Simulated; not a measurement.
# Ni2O6B2, PBE: a self-consistent calculation at fixed positions

Program: an electronic-structure code (development build), plane waves with its own PAW datasets. The cell is a known structure type with other elements put in, then strained and with its atoms displaced. It was generated, and needn't be a real material.

## Input

Lengths are in Å, energies in eV and positions fractional. Keys for the starting density, mixing and convergence are left out.

```yaml
crystal:
  lattice:
    - [2.404783, 4.030376, 0.07748]
    - [-2.326388, 3.985114, 0.021962]
    - [0.031453, -2.612279, 4.76898]
  atoms:
    - { symbol: Ni, position: [0.996744, 0.008229, 0.00517] }
    - { symbol: Ni, position: [0.496931, 0.504511, 0.49696] }
    - { symbol: O, position: [0.94679, 0.259559, 0.75538] }
    - { symbol: O, position: [0.546232, 0.951875, 0.751554] }
    - { symbol: O, position: [0.252058, 0.548918, 0.749488] }
    - { symbol: O, position: [0.049227, 0.757293, 0.248628] }
    - { symbol: O, position: [0.449826, 0.054395, 0.245478] }
    - { symbol: O, position: [0.743889, 0.453688, 0.252609] }
    - { symbol: B, position: [0.246318, 0.246897, 0.749666] }
    - { symbol: B, position: [0.747116, 0.748254, 0.254846] }
kpoints:
  mp_grid: { grid: [5, 5, 4], shift: [0.0, 0.5, 0.5] }
magnetization:
  spin_polarized: false
scf:
  occupations: { method: fermi_dirac }
  lower_state_search: "off"
hamiltonian:
  pseudopotentials: { kind: paw }
  xc: pbe
basis:
  ecutwfc: 420
```

## Result

- Free energy: -15395.3473 eV per cell, -1539.5347 eV per atom (its zero depends on the PAW datasets)
- Energy extrapolated to zero smearing: -15395.2582 eV per cell
- Valence electrons: 78
- k-points at the start of the run: 50
- Spin: not polarised

Electrons near each atom are the smooth valence density's integral over a sphere (radii in Å: Ni 1.38, O 0.95, B 1.15). The spheres may overlap, only waves up to 11 Å⁻¹ are summed, and the values aren't ionic charges.

| Atom | Electrons |
|---|---|
| Ni 1 | 17.72 |
| Ni 2 | 17.77 |
| O 3 | 5.79 |
| O 4 | 5.78 |
| O 5 | 5.78 |
| O 6 | 5.75 |
| O 7 | 5.76 |
| O 8 | 5.84 |
| B 9 | 4.97 |
| B 10 | 4.83 |

Long-wave Fourier components of the smooth valence density, as its integral over the cell times exp(-iG·r), in electrons:

| h k l | d, Å | Re | Im |
|---|---|---|---|
| 0 0 1 | 4.800 | 0.26 | -0.79 |
| 1 0 0 | 3.984 | -0.32 | 0.01 |
| 0 1 0 | 3.882 | -0.14 | -0.46 |
| 1 1 -1 | 3.836 | -0.34 | 0.82 |
| 1 1 0 | 3.538 | 22.1 | -0.73 |
| 0 1 -1 | 3.534 | 22.2 | -0.74 |
| 1 0 -1 | 3.518 | 22.0 | 0.56 |
| 1 0 1 | 2.752 | 30.9 | 0.36 |
| 0 1 1 | 2.678 | 30.5 | -1.64 |
| 1 1 -2 | 2.646 | 29.5 | -0.25 |
| 0 0 2 | 2.400 | -0.16 | -0.13 |
| 1 1 1 | 2.366 | 0.02 | -1.24 |
| 1 -1 0 | 2.365 | 14.6 | 1.03 |
| 0 1 -2 | 2.354 | -0.06 | 1.27 |

This state isn't known to be the ground state.
